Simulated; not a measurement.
# Cu2O6C2H4, PBE +U: a self-consistent calculation at fixed positions

Program: an electronic-structure code (development build), plane waves with its own PAW datasets. The cell is strained, with displaced atoms. It was generated, and needn't be a real material.

## Input

Lengths are in Å, energies in eV and positions fractional. Keys for the starting density, mixing and convergence are left out.

```yaml
crystal:
  lattice:
    - [3.276664, -0.002432, -0.001244]
    - [-0.004434, 5.971053, 0.002861]
    - [-1.493875, 0.004523, 7.144802]
  atoms:
    - { symbol: Cu, position: [0.506839, 0.498164, 0.499591], spin: 1.0 }
    - { symbol: Cu, position: [0.514653, 0.996455, 0.49514], spin: 1.0 }
    - { symbol: O, position: [0.101442, 0.75101, 0.438483] }
    - { symbol: O, position: [0.895104, 0.251617, 0.559333] }
    - { symbol: O, position: [0.426041, 0.440904, 0.228893] }
    - { symbol: O, position: [0.574933, 0.941557, 0.772828] }
    - { symbol: O, position: [0.582485, 0.555567, 0.773107] }
    - { symbol: O, position: [0.424184, 0.060904, 0.227912] }
    - { symbol: C, position: [0.414279, 0.252801, 0.150909] }
    - { symbol: C, position: [0.5881, 0.751764, 0.851173] }
    - { symbol: H, position: [0.394045, 0.249038, 0.004632] }
    - { symbol: H, position: [0.599129, 0.750151, 0.998748] }
    - { symbol: H, position: [0.041408, 0.748642, 0.31391] }
    - { symbol: H, position: [0.940134, 0.246348, 0.683631] }
kpoints:
  mp_grid: { grid: [6, 3, 3], shift: [0.0, 0.5, 0.0] }
magnetization:
  spin_polarized: true
scf:
  occupations: { method: fermi_dirac }
  lower_state_search: "off"
hamiltonian:
  pseudopotentials: { kind: paw }
  xc: pbe
  hubbard:
    projectors: all-electron-ortho-atomic
    sites: [{ species: Cu, l: d, u_eff: 1.54 }]
basis:
  ecutwfc: 420
```

## Result

- Free energy: -17215.5988 eV per cell, -1229.6856 eV per atom (its zero depends on the PAW datasets)
- Energy extrapolated to zero smearing: -17215.5973 eV per cell
- Valence electrons: 86
- k-points at the start of the run: 28
- Spin: collinear
- Total spin moment of the cell: about 2.0 μB

Electrons near each atom are the smooth valence density's integral over a sphere (radii in Å: Cu 1.40, O 0.95, C 1.06, H 0.66). The spheres may overlap, only waves up to 11 Å⁻¹ are summed, and the values aren't ionic charges. The spin moments are the program's own, from other spheres that don't overlap.

| Atom | Electrons | Spin moment, μB |
|---|---|---|
| Cu 1 | 18.87 | 0.63 |
| Cu 2 | 18.86 | 0.63 |
| O 3 | 5.91 | 0.06 |
| O 4 | 5.92 | 0.06 |
| O 5 | 5.96 | 0.05 |
| O 6 | 5.93 | 0.05 |
| O 7 | 5.89 | 0.06 |
| O 8 | 5.94 | 0.06 |
| C 9 | 5.57 | 0.00 |
| C 10 | 5.40 | 0.00 |
| H 11 | 0.92 | 0.01 |
| H 12 | 0.90 | 0.01 |
| H 13 | 1.29 | 0.00 |
| H 14 | 1.29 | 0.00 |

Long-wave Fourier components of the smooth valence density, as its integral over the cell times exp(-iG·r), in electrons:

| h k l | d, Å | Re | Im |
|---|---|---|---|
| 0 0 1 | 7.144 | -38.0 | -0.72 |
| 0 1 0 | 5.971 | -0.10 | -0.01 |
| 0 1 1 | 4.584 | -6.99 | -0.54 |
| 0 1 -1 | 4.579 | 7.05 | 0.33 |
| 0 0 2 | 3.572 | 18.6 | 1.26 |
| 1 0 0 | 3.207 | -42.5 | 2.33 |
| 1 0 -1 | 3.179 | 29.2 | -2.60 |
| 0 1 2 | 3.067 | -13.0 | 1.12 |
| 0 1 -2 | 3.064 | 13.0 | -0.57 |
| 0 2 0 | 2.986 | 26.7 | 1.25 |
| 1 -1 0 | 2.827 | 0.23 | 0.35 |
| 1 1 0 | 2.824 | -0.19 | 0.58 |
| 1 -1 -1 | 2.808 | 18.4 | -0.94 |
| 1 1 -1 | 2.804 | -18.8 | -0.86 |

This state isn't known to be the ground state.
